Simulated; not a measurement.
# CsZn4As3, a composed functional: a self-consistent calculation at fixed positions

Program: an electronic-structure code (development build), plane waves with its own PAW datasets. The cell is a known structure type with other elements put in, at an estimated volume. It was generated, and needn't be a real material.

## Input

Lengths are in Å, energies in eV and positions fractional. Keys for the starting density, mixing and convergence are left out.

```yaml
crystal:
  lattice:
    - [4.109415, 0.0, 0.0]
    - [0.0, 4.109415, 0.0]
    - [0.0, 0.0, 10.20113]
  atoms:
    - { symbol: Cs, position: [0.0, 0.0, 0.5] }
    - { symbol: Zn, position: [0.0, 0.5, 0.15912] }
    - { symbol: Zn, position: [0.5, 0.0, 0.15912] }
    - { symbol: Zn, position: [0.0, 0.5, 0.84088] }
    - { symbol: Zn, position: [0.5, 0.0, 0.84088] }
    - { symbol: As, position: [0.5, 0.5, 0.29233] }
    - { symbol: As, position: [0.5, 0.5, 0.70767] }
    - { symbol: As, position: [0.0, 0.0, 0.0] }
kpoints:
  mp_grid: { grid: [3, 3, 1], shift: [0, 0, 0] }
magnetization:
  spin_polarized: false
scf:
  occupations: { method: gaussian, width: 0.0137 }
hamiltonian:
  pseudopotentials: { kind: paw }
  xc:
    exchange: pbe
    correlation: pbe
    exx: { coeff: 0.433, omega: 0.13 }
basis:
  ecutwfc: 420
```

## Result

The hybrid ran on the mesh above. Its free energy and density were then corrected to a 5×5×2 mesh, by adding the change that a PBE run showed between the two meshes.

- Free energy: -33533.5250 eV per cell, -4191.6906 eV per atom (its zero depends on the PAW datasets)
- Valence electrons: 102
- k-points at the start of the run: 3
- Spin: not polarised

Electrons near each atom are the smooth valence density's integral over a sphere (radii in Å: Cs 1.40, Zn 1.40, As 1.40). The spheres may overlap, only waves up to 11 Å⁻¹ are summed, and the values aren't ionic charges.

| Atom | Electrons |
|---|---|
| Cs 1 | 6.67 |
| Zn 2 | 11.30 |
| Zn 3 | 11.30 |
| Zn 4 | 11.30 |
| Zn 5 | 11.30 |
| As 6 | 14.29 |
| As 7 | 14.29 |
| As 8 | 14.43 |

Long-wave Fourier components of the smooth valence density, as its integral over the cell times exp(-iG·r), in electrons:

| h k l | d, Å | Re | Im |
|---|---|---|---|
| 0 0 1 | 10.201 | 23.7 | 0.00 |
| 0 0 2 | 5.101 | -20.8 | 0.00 |
| 0 1 0 | 4.109 | -7.36 | 0.00 |
| 1 0 0 | 4.109 | -7.36 | 0.00 |
| 0 1 1 | 3.812 | 13.3 | 0.00 |
| 0 1 -1 | 3.812 | 13.3 | 0.00 |
| 1 0 1 | 3.812 | 13.3 | 0.00 |
| 1 0 -1 | 3.812 | 13.3 | 0.00 |
| 0 0 3 | 3.400 | -12.7 | 0.00 |
| 0 1 2 | 3.200 | 32.1 | 0.00 |
| 0 1 -2 | 3.200 | 32.1 | 0.00 |
| 1 0 2 | 3.200 | 32.1 | 0.00 |
| 1 0 -2 | 3.200 | 32.1 | 0.00 |
| 1 1 0 | 2.906 | -0.65 | 0.00 |

This state isn't known to be the ground state.
